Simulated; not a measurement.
# Ru4O8, r2SCAN: a self-consistent calculation at fixed positions

Program: an electronic-structure code (development build), plane waves with its own PAW datasets. The cell is strained, with displaced atoms. It was generated, and needn't be a real material.

## Input

Lengths are in Å, energies in eV and positions fractional. Keys for the starting density, mixing and convergence are left out.

```yaml
crystal:
  lattice:
    - [4.911318, 0.019089, -0.028707]
    - [0.019089, 4.65398, -0.140054]
    - [-0.028707, -0.140054, 4.975216]
  atoms:
    - { symbol: Ru, position: [0.008891, 0.990681, 0.991897] }
    - { symbol: Ru, position: [0.502486, 0.999883, 0.495648] }
    - { symbol: Ru, position: [0.499291, 0.497255, 0.009715] }
    - { symbol: Ru, position: [0.008376, 0.504904, 0.504957] }
    - { symbol: O, position: [0.358535, 0.352405, 0.350772] }
    - { symbol: O, position: [0.154137, 0.643127, 0.854028] }
    - { symbol: O, position: [0.858004, 0.153199, 0.644094] }
    - { symbol: O, position: [0.652647, 0.848714, 0.155037] }
    - { symbol: O, position: [0.639338, 0.655071, 0.655715] }
    - { symbol: O, position: [0.852589, 0.350842, 0.150618] }
    - { symbol: O, position: [0.151493, 0.851604, 0.354668] }
    - { symbol: O, position: [0.350095, 0.153635, 0.857197] }
kpoints:
  mp_grid: { grid: [4, 4, 4], shift: [0.5, 0.5, 0.5] }
magnetization:
  spin_polarized: false
scf:
  occupations: { method: gaussian, width: 0.0274 }
  lower_state_search: "off"
hamiltonian:
  pseudopotentials: { kind: paw }
  xc: r2scan
basis:
  ecutwfc: 500
```

## Result

- Free energy: -28103.3416 eV per cell, -2341.9451 eV per atom (its zero depends on the PAW datasets)
- Energy extrapolated to zero smearing: -28103.3407 eV per cell
- Valence electrons: 112
- k-points at the start of the run: 32
- Spin: not polarised

Electrons near each atom are the smooth valence density's integral over a sphere (radii in Å: Ru 1.40, O 0.95). The spheres may overlap, only waves up to 11 Å⁻¹ are summed, and the values aren't ionic charges.

| Atom | Electrons |
|---|---|
| Ru 1 | 15.72 |
| Ru 2 | 15.79 |
| Ru 3 | 15.88 |
| Ru 4 | 15.71 |
| O 5 | 5.75 |
| O 6 | 5.83 |
| O 7 | 5.72 |
| O 8 | 5.78 |
| O 9 | 5.71 |
| O 10 | 5.76 |
| O 11 | 5.74 |
| O 12 | 5.79 |

Long-wave Fourier components of the smooth valence density, as the integral over the cell of the density times exp(-iG·r), in electrons:

| h k l | d, Å | Re | Im |
|---|---|---|---|
| 0 0 1 | 4.968 | -0.05 | -0.33 |
| 1 0 0 | 4.911 | -0.34 | -1.53 |
| 0 1 0 | 4.648 | -0.32 | 0.78 |
| 1 0 -1 | 3.513 | -0.50 | -2.16 |
| 0 1 -1 | 3.497 | -0.34 | -0.34 |
| 1 0 1 | 3.473 | 0.46 | 1.36 |
| 1 1 0 | 3.389 | 0.32 | 1.01 |
| 1 -1 0 | 3.363 | 0.27 | -0.21 |
| 0 1 1 | 3.300 | -0.52 | 0.27 |
| 1 1 -1 | 2.867 | 28.4 | -0.31 |
| 1 -1 1 | 2.831 | 28.5 | -1.63 |
| 1 -1 -1 | 2.742 | 28.7 | -1.76 |
| 1 1 1 | 2.736 | 27.6 | -0.52 |
| 0 0 2 | 2.484 | 22.3 | 0.10 |

This state isn't known to be the ground state.
